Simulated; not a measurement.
# PbPr3, PBE: a self-consistent calculation at fixed positions

Program: an electronic-structure code (development build), plane waves with its own PAW datasets. The cell matches entry 1522502 of the Crystallography Open Database, at 0.997 times its volume per atom.

## Input

Lengths are in Å, energies in eV and positions fractional. Keys for the starting density, mixing and convergence are left out.

```yaml
crystal:
  lattice:
    - [4.942677, 0.0, 0.0]
    - [0.0, 4.942677, 0.0]
    - [0.0, 0.0, 4.942677]
  atoms:
    - { symbol: Pb, position: [0.0, 0.0, 0.0] }
    - { symbol: Pr, position: [0.0, 0.5, 0.5] }
    - { symbol: Pr, position: [0.5, 0.0, 0.5] }
    - { symbol: Pr, position: [0.5, 0.5, 0.0] }
kpoints:
  mp_grid: { grid: [4, 4, 4], shift: [0.0, 0.0, 0.0] }
magnetization:
  spin_polarized: false
scf:
  occupations: { method: fermi_dirac }
  lower_state_search: "off"
hamiltonian:
  pseudopotentials: { kind: paw }
  xc: pbe
basis:
  ecutwfc: 420
```

## Result

- Free energy: -32710.0593 eV per cell, -8177.5148 eV per atom (its zero depends on the PAW datasets)
- Energy extrapolated to zero smearing: -32709.5028 eV per cell
- Valence electrons: 53
- k-points at the start of the run: 10
- Spin: not polarised

Electrons near each atom are the smooth valence density's integral over a sphere (radii in Å: Pb 1.40, Pr 1.40). The spheres may overlap, only waves up to 11 Å⁻¹ are summed, and the values aren't ionic charges.

| Atom | Electrons |
|---|---|
| Pb 1 | 12.14 |
| Pr 2 | 10.51 |
| Pr 3 | 10.51 |
| Pr 4 | 10.51 |

Long-wave Fourier components of the smooth valence density, as its integral over the cell times exp(-iG·r), in electrons:

| h k l | d, Å | Re | Im |
|---|---|---|---|
| 0 0 1 | 4.943 | 1.66 | 0.00 |
| 0 1 0 | 4.943 | 1.66 | 0.00 |
| 1 0 0 | 4.943 | 1.66 | 0.00 |
| 0 1 1 | 3.495 | 1.98 | 0.00 |
| 0 1 -1 | 3.495 | 1.98 | 0.00 |
| 1 0 1 | 3.495 | 1.98 | 0.00 |
| 1 0 -1 | 3.495 | 1.98 | 0.00 |
| 1 1 0 | 3.495 | 1.98 | 0.00 |
| 1 -1 0 | 3.495 | 1.98 | 0.00 |
| 1 1 1 | 2.854 | 22.5 | 0.00 |
| 1 1 -1 | 2.854 | 22.5 | 0.00 |
| 1 -1 1 | 2.854 | 22.5 | 0.00 |
| 1 -1 -1 | 2.854 | 22.5 | 0.00 |
| 0 0 2 | 2.471 | 18.0 | 0.00 |

This state isn't known to be the ground state.
